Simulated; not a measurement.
# Os2P4, a composed functional: a self-consistent calculation at fixed positions

Program: an electronic-structure code (development build), plane waves with its own PAW datasets. The cell is a known structure type with other elements put in, then strained and with its atoms displaced. It was generated, and needn't be a real material.

## Input

Lengths are in Å, energies in eV and positions fractional. Keys for the starting density, mixing and convergence are left out.

```yaml
crystal:
  lattice:
    - [5.146187, -0.003453, -0.001595]
    - [-0.003944, 5.861477, 0.001439]
    - [-0.000883, 0.000698, 2.843533]
  atoms:
    - { symbol: Os, position: [0.989039, 0.025777, 0.962215] }
    - { symbol: Os, position: [0.496741, 0.503674, 0.513668] }
    - { symbol: P, position: [0.205951, 0.342122, 0.958359] }
    - { symbol: P, position: [0.806332, 0.646278, 0.965408] }
    - { symbol: P, position: [0.657124, 0.134533, 0.489314] }
    - { symbol: P, position: [0.329722, 0.878978, 0.528308] }
kpoints:
  mp_grid: { grid: [2, 2, 4], shift: [0, 0, 0] }
magnetization:
  spin_polarized: false
scf:
  occupations: { method: cold, width: 0.0201 }
hamiltonian:
  pseudopotentials: { kind: paw }
  xc:
    exchange: pbe
    correlation: pbe
    exx: { coeff: 0.182, omega: 0.292 }
basis:
  ecutwfc: 420
```

## Result

The hybrid ran on the mesh above. Its free energy and density were then corrected to a 4×3×6 mesh, by adding the change that a PBE run showed between the two meshes.

- Free energy: -25797.1147 eV per cell, -4299.5191 eV per atom (its zero depends on the PAW datasets)
- Valence electrons: 52
- k-points at the start of the run: 12
- Spin: not polarised

Electrons near each atom are the smooth valence density's integral over a sphere (radii in Å: Os 1.40, P 1.39). The spheres may overlap, only waves up to 11 Å⁻¹ are summed, and the values aren't ionic charges.

| Atom | Electrons |
|---|---|
| Os 1 | 15.58 |
| Os 2 | 15.71 |
| P 3 | 5.40 |
| P 4 | 5.03 |
| P 5 | 5.27 |
| P 6 | 5.00 |

Long-wave Fourier components of the smooth valence density, as the integral over the cell of the density times exp(-iG·r), in electrons:

| h k l | d, Å | Re | Im |
|---|---|---|---|
| 0 1 0 | 5.862 | 0.62 | -2.27 |
| 1 0 0 | 5.146 | -1.39 | 0.43 |
| 1 -1 0 | 3.870 | 20.1 | 2.43 |
| 1 1 0 | 3.865 | 18.7 | -1.07 |
| 0 2 0 | 2.931 | 16.0 | -3.31 |
| 0 0 1 | 2.844 | -0.27 | 3.77 |
| 2 0 0 | 2.573 | 12.1 | 1.37 |
| 0 1 1 | 2.559 | 12.1 | -0.42 |
| 0 1 -1 | 2.558 | 11.8 | -2.19 |
| 1 -2 0 | 2.548 | -4.47 | 2.43 |
| 1 2 0 | 2.545 | 3.30 | -1.76 |
| 1 0 -1 | 2.490 | 16.1 | -0.53 |
| 1 0 1 | 2.488 | 16.4 | 1.85 |
| 2 -1 0 | 2.357 | 1.80 | 1.42 |

This state isn't known to be the ground state.
